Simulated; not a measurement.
# V2O6Mg, r2SCAN: a self-consistent calculation at fixed positions

Program: an electronic-structure code (development build), plane waves with its own PAW datasets. The cell matches entry 1522587 of the Crystallography Open Database, at 1.030 times its volume per atom.

## Input

Lengths are in Å, energies in eV and positions fractional. Keys for the starting density, mixing and convergence are left out.

```yaml
crystal:
  lattice:
    - [4.68556081, 1.76838387, 0.0]
    - [4.68556081, -1.76838387, 0.0]
    - [2.52118418, 0.0, -6.31300924]
  atoms:
    - { symbol: V, position: [0.80514, 0.80514, 0.6564] }
    - { symbol: V, position: [0.19486, 0.19486, 0.3436] }
    - { symbol: O, position: [0.9607, 0.9607, 0.7236] }
    - { symbol: O, position: [0.0393, 0.0393, 0.2764] }
    - { symbol: Mg, position: [0.0, 0.0, 0.0] }
    - { symbol: O, position: [0.693, 0.693, 0.4348] }
    - { symbol: O, position: [0.307, 0.307, 0.5652] }
    - { symbol: O, position: [0.6517, 0.6517, 0.8867] }
    - { symbol: O, position: [0.3483, 0.3483, 0.1133] }
kpoints:
  mp_grid: { grid: [6, 6, 3], shift: [0.0, 0.0, 0.0] }
magnetization:
  spin_polarized: false
scf:
  occupations: { method: gaussian, width: 0.0588 }
  lower_state_search: "off"
hamiltonian:
  pseudopotentials: { kind: paw }
  xc: r2scan
basis:
  ecutwfc: 500
```

## Result

- Free energy: -11180.2846 eV per cell, -1242.2538 eV per atom (its zero depends on the PAW datasets)
- Energy extrapolated to zero smearing: -11180.2846 eV per cell
- Valence electrons: 72
- k-points at the start of the run: 34
- Spin: not polarised

Electrons near each atom are the smooth valence density's integral over a sphere (radii in Å: V 1.40, O 0.95, Mg 1.40). The spheres may overlap, only waves up to 11 Å⁻¹ are summed, and the values aren't ionic charges.

| Atom | Electrons |
|---|---|
| V 1 | 14.16 |
| V 2 | 14.16 |
| O 3 | 5.73 |
| O 4 | 5.73 |
| Mg 5 | 9.21 |
| O 6 | 5.78 |
| O 7 | 5.78 |
| O 8 | 5.74 |
| O 9 | 5.74 |

Long-wave Fourier components of the smooth valence density, as its integral over the cell times exp(-iG·r), in electrons:

| h k l | d, Å | Re | Im |
|---|---|---|---|
| 0 0 1 | 6.313 | -7.34 | 0.00 |
| 1 1 1 | 4.432 | 7.87 | 0.00 |
| 1 1 0 | 4.351 | -9.36 | 0.00 |
| 0 1 0 | 3.276 | 13.4 | 0.00 |
| 1 0 0 | 3.276 | 13.4 | 0.00 |
| 1 1 2 | 3.175 | 23.7 | 0.00 |
| 0 0 2 | 3.156 | -0.46 | 0.00 |
| 0 1 1 | 3.090 | -15.1 | 0.00 |
| 1 0 1 | 3.090 | -15.1 | 0.00 |
| 1 1 -1 | 3.087 | 26.7 | 0.00 |
| 0 1 -1 | 2.755 | 17.0 | 0.00 |
| 1 0 -1 | 2.755 | 17.0 | 0.00 |
| 0 1 2 | 2.451 | -3.74 | 0.00 |
| 1 0 2 | 2.451 | -3.74 | 0.00 |

This state isn't known to be the ground state.
